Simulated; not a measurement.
# Nb4S8, PBE: a self-consistent calculation at fixed positions

Program: an electronic-structure code (development build), plane waves with its own PAW datasets. The cell is a known structure type with other elements put in, then strained and with its atoms displaced. It was generated, and needn't be a real material.

## Input

Lengths are in Å, energies in eV and positions fractional. Keys for the starting density, mixing and convergence are left out.

```yaml
crystal:
  lattice:
    - [5.695008, 0.044843, 0.027654]
    - [0.044843, 5.560836, -0.015023]
    - [0.027654, -0.015023, 5.574237]
  atoms:
    - { symbol: Nb, position: [0.017308, 0.031928, 0.997588] }
    - { symbol: Nb, position: [0.502047, 0.986753, 0.521432] }
    - { symbol: Nb, position: [0.491616, 0.490891, 0.008553] }
    - { symbol: Nb, position: [0.998377, 0.488628, 0.470878] }
    - { symbol: S, position: [0.385104, 0.407869, 0.391329] }
    - { symbol: S, position: [0.118468, 0.629174, 0.864752] }
    - { symbol: S, position: [0.840583, 0.121294, 0.623853] }
    - { symbol: S, position: [0.602769, 0.903727, 0.122136] }
    - { symbol: S, position: [0.621909, 0.60788, 0.631963] }
    - { symbol: S, position: [0.879811, 0.398107, 0.137647] }
    - { symbol: S, position: [0.138049, 0.872796, 0.384373] }
    - { symbol: S, position: [0.39042, 0.111023, 0.876001] }
kpoints:
  mp_grid: { grid: [3, 3, 3], shift: [0.5, 0.5, 0.5] }
magnetization:
  spin_polarized: false
scf:
  occupations: { method: fermi_dirac }
  lower_state_search: "off"
hamiltonian:
  pseudopotentials: { kind: paw }
  xc: pbe
basis:
  ecutwfc: 420
```

## Result

- Free energy: -25425.1357 eV per cell, -2118.7613 eV per atom (its zero depends on the PAW datasets)
- Energy extrapolated to zero smearing: -25424.9835 eV per cell
- Valence electrons: 100
- k-points at the start of the run: 14
- Spin: not polarised

Electrons near each atom are the smooth valence density's integral over a sphere (radii in Å: Nb 1.40, S 1.32). The spheres may overlap, only waves up to 11 Å⁻¹ are summed, and the values aren't ionic charges.

| Atom | Electrons |
|---|---|
| Nb 1 | 11.80 |
| Nb 2 | 12.27 |
| Nb 3 | 11.94 |
| Nb 4 | 12.22 |
| S 5 | 5.89 |
| S 6 | 5.68 |
| S 7 | 5.88 |
| S 8 | 5.75 |
| S 9 | 5.89 |
| S 10 | 6.12 |
| S 11 | 5.75 |
| S 12 | 6.13 |

Long-wave Fourier components of the smooth valence density, as the integral over the cell of the density times exp(-iG·r), in electrons:

| h k l | d, Å | Re | Im |
|---|---|---|---|
| 1 0 0 | 5.694 | -1.90 | -1.05 |
| 0 0 1 | 5.574 | -0.60 | -0.25 |
| 0 1 0 | 5.560 | -0.65 | -1.77 |
| 1 1 0 | 4.010 | 0.22 | -2.22 |
| 1 0 1 | 4.003 | -0.34 | -4.25 |
| 1 0 -1 | 3.964 | 0.66 | 0.92 |
| 0 1 -1 | 3.947 | 1.03 | -5.94 |
| 1 -1 0 | 3.947 | -3.04 | 1.47 |
| 0 1 1 | 3.926 | 0.61 | 1.29 |
| 1 1 1 | 3.260 | 18.3 | -0.54 |
| 1 1 -1 | 3.251 | 20.3 | -1.01 |
| 1 -1 1 | 3.238 | 21.1 | -0.46 |
| 1 -1 -1 | 3.205 | 20.3 | -1.43 |
| 2 0 0 | 2.847 | 25.8 | -0.95 |

This state isn't known to be the ground state.
